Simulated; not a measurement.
# Pt3PrCr, a composed functional: a self-consistent calculation at fixed positions

Program: an electronic-structure code (development build), plane waves with its own PAW datasets. The cell is a known structure type with other elements put in, at an estimated volume. It was generated, and needn't be a real material.

## Input

Lengths are in Å, energies in eV and positions fractional. Keys for the starting density, mixing and convergence are left out.

```yaml
crystal:
  lattice:
    - [4.29810867, 0.0, 0.0]
    - [0.0, 4.29810867, 0.0]
    - [0.0, 0.0, 4.29810867]
  atoms:
    - { symbol: Pt, position: [0.5, 0.5, 0.0] }
    - { symbol: Pt, position: [0.0, 0.5, 0.5] }
    - { symbol: Pt, position: [0.5, 0.0, 0.5] }
    - { symbol: Pr, position: [0.0, 0.0, 0.0] }
    - { symbol: Cr, position: [0.5, 0.5, 0.5] }
kpoints:
  mp_grid: { grid: [4, 4, 4], shift: [0.5, 0.5, 0.5] }
magnetization:
  spin_polarized: false
scf:
  occupations: { method: fermi_dirac }
  lower_state_search: "off"
hamiltonian:
  pseudopotentials: { kind: paw }
  xc: { exchange: { rpbe: 0.57, b88: 0.43 }, correlation: lyp }
basis:
  ecutwfc: 420
```

## Result

- Free energy: -47926.3957 eV per cell, -9585.2791 eV per atom (its zero depends on the PAW datasets)
- Energy extrapolated to zero smearing: -47926.1400 eV per cell
- Valence electrons: 81
- k-points at the start of the run: 4
- Spin: not polarised

Electrons near each atom are the smooth valence density's integral over a sphere (radii in Å: Pt 1.40, Pr 1.40, Cr 1.40). The spheres may overlap, only waves up to 11 Å⁻¹ are summed, and the values aren't ionic charges.

| Atom | Electrons |
|---|---|
| Pt 1 | 17.59 |
| Pt 2 | 17.59 |
| Pt 3 | 17.59 |
| Pr 4 | 10.58 |
| Cr 5 | 16.25 |

Long-wave Fourier components of the smooth valence density, as its integral over the cell times exp(-iG·r), in electrons:

| h k l | d, Å | Re | Im |
|---|---|---|---|
| 0 0 1 | 4.298 | -16.9 | 0.00 |
| 0 1 0 | 4.298 | -16.9 | 0.00 |
| 1 0 0 | 4.298 | -16.9 | 0.00 |
| 0 1 1 | 3.039 | 4.21 | 0.00 |
| 0 1 -1 | 3.039 | 4.21 | 0.00 |
| 1 0 1 | 3.039 | 4.21 | 0.00 |
| 1 0 -1 | 3.039 | 4.21 | 0.00 |
| 1 1 0 | 3.039 | 4.21 | 0.00 |
| 1 -1 0 | 3.039 | 4.21 | 0.00 |
| 1 1 1 | 2.482 | 22.4 | 0.00 |
| 1 1 -1 | 2.482 | 22.4 | 0.00 |
| 1 -1 1 | 2.482 | 22.4 | 0.00 |
| 1 -1 -1 | 2.482 | 22.4 | 0.00 |
| 0 0 2 | 2.149 | 31.7 | 0.00 |

This state isn't known to be the ground state.
